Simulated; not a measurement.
# BaCl4, PBE: a self-consistent calculation at fixed positions

Program: an electronic-structure code (development build), plane waves with its own PAW datasets. The system is an isolated atom, molecule or cluster in a periodic box.

## Input

Lengths are in Å, energies in eV and positions fractional. Keys for the starting density, mixing and convergence are left out.

```yaml
crystal:
  lattice:
    - [12.610575, 0.0, 0.0]
    - [0.0, 13.817559, 0.0]
    - [0.0, 0.0, 12.394522]
  atoms:
    - { symbol: Ba, position: [0.589258013, 0.489866104, 0.398494258] }
    - { symbol: Cl, position: [0.630640165, 0.494950625, 0.624201746] }
    - { symbol: Cl, position: [0.369359835, 0.50802799, 0.375798254] }
    - { symbol: Cl, position: [0.50700611, 0.662904301, 0.489143847] }
    - { symbol: Cl, position: [0.486881299, 0.337095699, 0.504055631] }
kpoints:
  mp_grid: { grid: [1, 1, 1], shift: [0.0, 0.0, 0.0] }
magnetization:
  spin_polarized: false
scf:
  occupations: { method: gaussian, width: 0.0378 }
  lower_state_search: "off"
hamiltonian:
  pseudopotentials: { kind: paw }
  xc: pbe
basis:
  ecutwfc: 420
```

## Result

- Free energy: -10271.3194 eV per cell, -2054.2639 eV per atom (its zero depends on the PAW datasets)
- Energy extrapolated to zero smearing: -10271.3062 eV per cell
- Valence electrons: 38
- k-points at the start of the run: 1
- Spin: not polarised

Electrons near each atom are the smooth valence density's integral over a sphere (radii in Å: Ba 1.40, Cl 1.28). The spheres may overlap, only waves up to 11 Å⁻¹ are summed, and the values aren't ionic charges.

| Atom | Electrons |
|---|---|
| Ba 1 | 7.42 |
| Cl 2 | 6.03 |
| Cl 3 | 6.04 |
| Cl 4 | 6.03 |
| Cl 5 | 6.04 |

Long-wave Fourier components of the smooth valence density, as its integral over the cell times exp(-iG·r), in electrons:

| h k l | d, Å | Re | Im |
|---|---|---|---|
| 0 1 0 | 13.818 | -29.8 | -0.42 |
| 1 0 0 | 12.611 | -30.6 | 4.27 |
| 0 0 1 | 12.395 | -30.6 | -5.35 |
| 1 1 0 | 9.315 | 22.9 | -3.83 |
| 1 -1 0 | 9.315 | 23.0 | -4.53 |
| 0 1 1 | 9.226 | 23.6 | 5.30 |
| 0 1 -1 | 9.226 | 22.4 | -4.58 |
| 1 0 1 | 8.840 | 20.9 | 1.14 |
| 1 0 -1 | 8.840 | 29.5 | -7.64 |
| 1 1 1 | 7.446 | -14.2 | -1.32 |
| 1 1 -1 | 7.446 | -21.6 | 7.13 |
| 1 -1 1 | 7.446 | -13.6 | -0.34 |
| 1 -1 -1 | 7.446 | -23.0 | 7.32 |
| 0 2 0 | 6.909 | 14.2 | 0.72 |

This state isn't known to be the ground state.
